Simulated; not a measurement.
# Lu2Ni4, HSE06: a self-consistent calculation at fixed positions

Program: an electronic-structure code (development build), plane waves with its own PAW datasets. The cell is strained, with displaced atoms. It was generated, and needn't be a real material.

## Input

Lengths are in Å, energies in eV and positions fractional. Keys for the starting density, mixing and convergence are left out.

```yaml
crystal:
  lattice:
    - [-0.040226, 3.610713, 3.509336]
    - [3.551485, -0.014224, 3.483335]
    - [3.53323, 3.566456, 0.004031]
  atoms:
    - { symbol: Lu, position: [0.000824, 0.04636, 0.978693] }
    - { symbol: Lu, position: [0.275511, 0.256987, 0.213609] }
    - { symbol: Ni, position: [0.615057, 0.620686, 0.634148], spin: 2.0 }
    - { symbol: Ni, position: [0.14705, 0.608239, 0.645974], spin: 2.0 }
    - { symbol: Ni, position: [0.653453, 0.619441, 0.095486], spin: 2.0 }
    - { symbol: Ni, position: [0.683403, 0.087426, 0.597058], spin: 2.0 }
kpoints:
  mp_grid: { grid: [3, 3, 3], shift: [0, 0, 0] }
magnetization:
  spin_polarized: true
scf:
  occupations: { method: fermi_dirac }
hamiltonian:
  pseudopotentials: { kind: paw }
  xc: hse06
basis:
  ecutwfc: 420
```

## Result

The hybrid ran on the mesh above. Its free energy and density were then corrected to a 4×5×5 mesh, by adding the change that a PBE run showed between the two meshes.

- Free energy: -52816.8819 eV per cell, -8802.8137 eV per atom (its zero depends on the PAW datasets)
- Valence electrons: 122
- k-points at the start of the run: 14
- Spin: collinear, with every site's spin moment under 0.01 μB

Electrons near each atom are the smooth valence density's integral over a sphere (radii in Å: Lu 1.40, Ni 1.38). The spheres may overlap, only waves up to 11 Å⁻¹ are summed, and the values aren't ionic charges.

| Atom | Electrons |
|---|---|
| Lu 1 | 23.03 |
| Lu 2 | 22.97 |
| Ni 3 | 17.89 |
| Ni 4 | 17.90 |
| Ni 5 | 17.89 |
| Ni 6 | 17.88 |

Long-wave Fourier components of the smooth valence density, as its integral over the cell times exp(-iG·r), in electrons:

| h k l | d, Å | Re | Im |
|---|---|---|---|
| 1 0 0 | 4.141 | -0.58 | 4.92 |
| 0 1 0 | 4.101 | -3.15 | -2.91 |
| 1 1 1 | 4.080 | -3.70 | -3.79 |
| 0 0 1 | 4.074 | 4.71 | 7.18 |
| 1 0 1 | 3.595 | 1.03 | 0.85 |
| 0 1 1 | 3.562 | -9.92 | -7.98 |
| 1 1 0 | 3.494 | 1.22 | -1.59 |
| 1 -1 0 | 2.551 | 32.5 | 10.5 |
| 2 1 1 | 2.516 | 30.0 | -7.72 |
| 1 1 2 | 2.510 | 29.5 | 0.00 |
| 1 0 -1 | 2.502 | 28.1 | -8.31 |
| 0 1 -1 | 2.495 | 28.3 | -5.28 |
| 1 2 1 | 2.487 | 29.2 | -10.9 |
| 2 0 1 | 2.176 | 34.4 | 23.9 |

This state isn't known to be the ground state.
